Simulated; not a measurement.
# PrCuGa3, r2SCAN: a self-consistent calculation at fixed positions

Program: an electronic-structure code (development build), plane waves with its own PAW datasets. The cell matches entry 4344613 of the Crystallography Open Database, at 0.987 times its volume per atom.

## Input

Lengths are in Å, energies in eV and positions fractional. Keys for the starting density, mixing and convergence are left out.

```yaml
crystal:
  lattice:
    - [-2.09548085, 2.09548085, 5.22177498]
    - [2.09548085, -2.09548085, 5.22177498]
    - [2.09548085, 2.09548085, -5.22177498]
  atoms:
    - { symbol: Pr, position: [0.1486, 0.1486, 0.0], spin: 2.0 }
    - { symbol: Cu, position: [0.51808, 0.51808, 0.0], spin: 1.0 }
    - { symbol: Ga, position: [0.89842, 0.39842, 0.5] }
    - { symbol: Ga, position: [0.39842, 0.89842, 0.5] }
    - { symbol: Ga, position: [0.7444, 0.7444, 0.0] }
kpoints:
  mp_grid: { grid: [5, 5, 6], shift: [0.0, 0.0, 0.5] }
magnetization:
  spin_polarized: true
scf:
  occupations: { method: fermi_dirac, width: 0.025 }
hamiltonian:
  pseudopotentials: { kind: paw }
  xc: r2scan
basis:
  ecutwfc: 500
```

## Result

- Free energy: -24953.6252 eV per cell, -4990.7250 eV per atom (its zero depends on the PAW datasets)
- Energy extrapolated to zero smearing: -24953.6238 eV per cell
- Valence electrons: 71
- k-points at the start of the run: 75 (the crystal's symmetry wasn't imposed)
- Spin: collinear
- Total spin moment of the cell: about 2.3 μB

Electrons near each atom are the smooth valence density's integral over a sphere (radii in Å: Pr 1.40, Cu 1.40, Ga 1.40). The spheres may overlap, only waves up to 11 Å⁻¹ are summed, and the values aren't ionic charges. The spin moments are the program's own, from other spheres that don't overlap.

| Atom | Electrons | Spin moment, μB |
|---|---|---|
| Pr 1 | 10.38 | 2.13 |
| Cu 2 | 18.89 | 0.00 |
| Ga 3 | 12.22 | -0.01 |
| Ga 4 | 12.22 | -0.01 |
| Ga 5 | 12.35 | 0.00 |

Long-wave Fourier components of the smooth valence density, as its integral over the cell times exp(-iG·r), in electrons:

| h k l | d, Å | Re | Im |
|---|---|---|---|
| 1 1 -1 | 5.222 | 9.31 | 7.86 |
| 0 1 0 | 3.889 | -11.9 | 6.04 |
| 0 1 -1 | 3.889 | -11.9 | 6.05 |
| 1 0 0 | 3.889 | -11.9 | 6.04 |
| 1 0 -1 | 3.889 | -11.9 | 6.04 |
| 0 0 1 | 2.963 | 10.8 | 0.00 |
| 1 -1 0 | 2.963 | 10.9 | 0.00 |
| 1 2 -2 | 2.678 | -16.5 | -5.44 |
| 1 2 -1 | 2.678 | -16.5 | -5.44 |
| 2 1 -2 | 2.678 | -16.5 | -5.44 |
| 2 1 -1 | 2.678 | -16.5 | -5.44 |
| 2 2 -2 | 2.611 | 2.94 | 7.00 |
| 0 2 -1 | 2.577 | -1.26 | -23.7 |
| 1 1 0 | 2.577 | -1.26 | -23.7 |

This state isn't known to be the ground state. An open f shell has many self-consistent states, and a run often ends in a higher one.
